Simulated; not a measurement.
# La2NiO4, r2SCAN +U: a self-consistent calculation at fixed positions

Program: an electronic-structure code (development build), plane waves with its own PAW datasets. The cell matches entry 2002186 of the Crystallography Open Database, at 1.021 times its volume per atom.

## Input

Lengths are in Å, energies in eV and positions fractional. Keys for the starting density, mixing and convergence are left out.

```yaml
crystal:
  lattice:
    - [-1.95154654, 1.95154654, 6.38582682]
    - [1.95154654, -1.95154654, 6.38582682]
    - [1.95154654, 1.95154654, -6.38582682]
  atoms:
    - { symbol: La, position: [0.3625, 0.3625, 0.0] }
    - { symbol: La, position: [0.6375, 0.6375, 0.0] }
    - { symbol: Ni, position: [0.0, 0.0, 0.0] }
    - { symbol: O, position: [0.5, 0.0, 0.5] }
    - { symbol: O, position: [0.0, 0.5, 0.5] }
    - { symbol: O, position: [0.1797, 0.1797, 0.0] }
    - { symbol: O, position: [0.8203, 0.8203, 0.0] }
kpoints:
  mp_grid: { grid: [5, 5, 6], shift: [0.5, 0.5, 0.5] }
magnetization:
  spin_polarized: true
scf:
  occupations: { method: fermi_dirac }
hamiltonian:
  pseudopotentials: { kind: paw }
  xc: r2scan
  hubbard:
    projectors: all-electron-ortho-atomic
    sites: [{ species: Ni, l: d, u_eff: 4.13 }]
basis:
  ecutwfc: 500
```

## Result

- Free energy: -20658.3668 eV per cell, -2951.1953 eV per atom (its zero depends on the PAW datasets)
- Energy extrapolated to zero smearing: -20658.3662 eV per cell
- Valence electrons: 64
- k-points at the start of the run: 45
- Spin: collinear
- Total spin moment of the cell: about 2.0 μB

Electrons near each atom are the smooth valence density's integral over a sphere (radii in Å: La 1.40, Ni 1.38, O 0.95). The spheres may overlap, only waves up to 11 Å⁻¹ are summed, and the values aren't ionic charges. The spin moments are the program's own, from other spheres that don't overlap.

| Atom | Electrons | Spin moment, μB |
|---|---|---|
| La 1 | 8.14 | 0.00 |
| La 2 | 8.14 | 0.00 |
| Ni 3 | 18.01 | 1.70 |
| O 4 | 5.79 | 0.07 |
| O 5 | 5.79 | 0.07 |
| O 6 | 5.64 | 0.04 |
| O 7 | 5.64 | 0.04 |

Eigenvalues of the Hubbard occupation matrices (spin up; spin down):

- Ni 3 3d: 0.99 0.99 0.99 0.99 0.99; 0.11 0.16 0.99 0.99 0.99

Long-wave Fourier components of the smooth valence density, as its integral over the cell times exp(-iG·r), in electrons:

| h k l | d, Å | Re | Im |
|---|---|---|---|
| 1 1 -1 | 6.386 | 18.2 | 0.00 |
| 0 1 -1 | 3.733 | 11.9 | 0.00 |
| 0 1 0 | 3.733 | 11.9 | 0.00 |
| 1 0 0 | 3.733 | 11.9 | 0.00 |
| 1 0 -1 | 3.733 | 11.9 | 0.00 |
| 2 2 -2 | 3.193 | 13.1 | 0.00 |
| 1 2 -2 | 2.877 | 10.9 | 0.00 |
| 1 2 -1 | 2.877 | 10.9 | 0.00 |
| 2 1 -1 | 2.877 | 10.9 | 0.00 |
| 2 1 -2 | 2.877 | 10.9 | 0.00 |
| 0 0 1 | 2.760 | 19.9 | 0.00 |
| 1 -1 0 | 2.760 | 19.9 | 0.00 |
| 0 2 -1 | 2.533 | -1.77 | 0.00 |
| 1 1 0 | 2.533 | -1.77 | 0.00 |

This state isn't known to be the ground state.
